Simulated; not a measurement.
# YSi2Ni2, a composed functional: a self-consistent calculation at fixed positions

Program: an electronic-structure code (development build), plane waves with its own PAW datasets. The cell is a known structure type with other elements put in, then strained and with its atoms displaced. It was generated, and needn't be a real material.

## Input

Lengths are in Å, energies in eV and positions fractional. Keys for the starting density, mixing and convergence are left out.

```yaml
crystal:
  lattice:
    - [-0.036298, 4.048461, -0.037291]
    - [4.104363, -0.036298, 0.028679]
    - [2.000211, 2.05006, -4.721702]
  atoms:
    - { symbol: "Y", position: [0.014172, 0.000307, 0.99335] }
    - { symbol: Si, position: [0.38076, 0.373517, 0.255075] }
    - { symbol: Si, position: [0.624126, 0.626503, 0.75477] }
    - { symbol: Ni, position: [0.747551, 0.254717, 0.500754] }
    - { symbol: Ni, position: [0.255928, 0.744122, 0.500147] }
kpoints:
  mp_grid: { grid: [3, 3, 3], shift: [0, 0, 0] }
magnetization:
  spin_polarized: false
scf:
  occupations: { method: fermi_dirac, width: 0.0665 }
hamiltonian:
  pseudopotentials: { kind: paw }
  xc:
    exchange: pbe
    correlation: pbe
    exx: { coeff: 0.44, omega: 0.271 }
basis:
  ecutwfc: 420
```

## Result

The hybrid ran on the mesh above. Its free energy and density were then corrected to a 5×5×4 mesh, by adding the change that a PBE run showed between the two meshes.

- Free energy: -16802.9638 eV per cell, -3360.5928 eV per atom (its zero depends on the PAW datasets)
- Valence electrons: 55
- k-points at the start of the run: 14
- Spin: not polarised

Electrons near each atom are the smooth valence density's integral over a sphere (radii in Å: Y 1.40, Si 1.40, Ni 1.38). The spheres may overlap, only waves up to 11 Å⁻¹ are summed, and the values aren't ionic charges.

| Atom | Electrons |
|---|---|
| Y 1 | 8.79 |
| Si 2 | 3.59 |
| Si 3 | 3.56 |
| Ni 4 | 17.95 |
| Ni 5 | 17.95 |

Long-wave Fourier components of the smooth valence density, as its integral over the cell times exp(-iG·r), in electrons:

| h k l | d, Å | Re | Im |
|---|---|---|---|
| 0 0 1 | 4.716 | -24.3 | 0.42 |
| 0 1 0 | 3.782 | 3.02 | -0.01 |
| 1 0 1 | 3.744 | 4.78 | -0.21 |
| 0 1 1 | 3.744 | 5.03 | 0.34 |
| 1 0 0 | 3.695 | 3.10 | -0.53 |
| 1 -1 0 | 2.907 | -20.2 | -0.07 |
| 1 1 1 | 2.857 | -20.2 | -0.06 |
| 0 1 -1 | 2.513 | 5.64 | -0.15 |
| 1 0 2 | 2.505 | 4.27 | -0.07 |
| 1 -1 1 | 2.501 | 28.9 | -0.61 |
| 0 1 2 | 2.479 | 3.76 | 0.28 |
| 1 0 -1 | 2.461 | 5.27 | -0.52 |
| 1 -1 -1 | 2.450 | 28.5 | -0.79 |
| 1 1 2 | 2.447 | 28.4 | -0.34 |

This state isn't known to be the ground state.
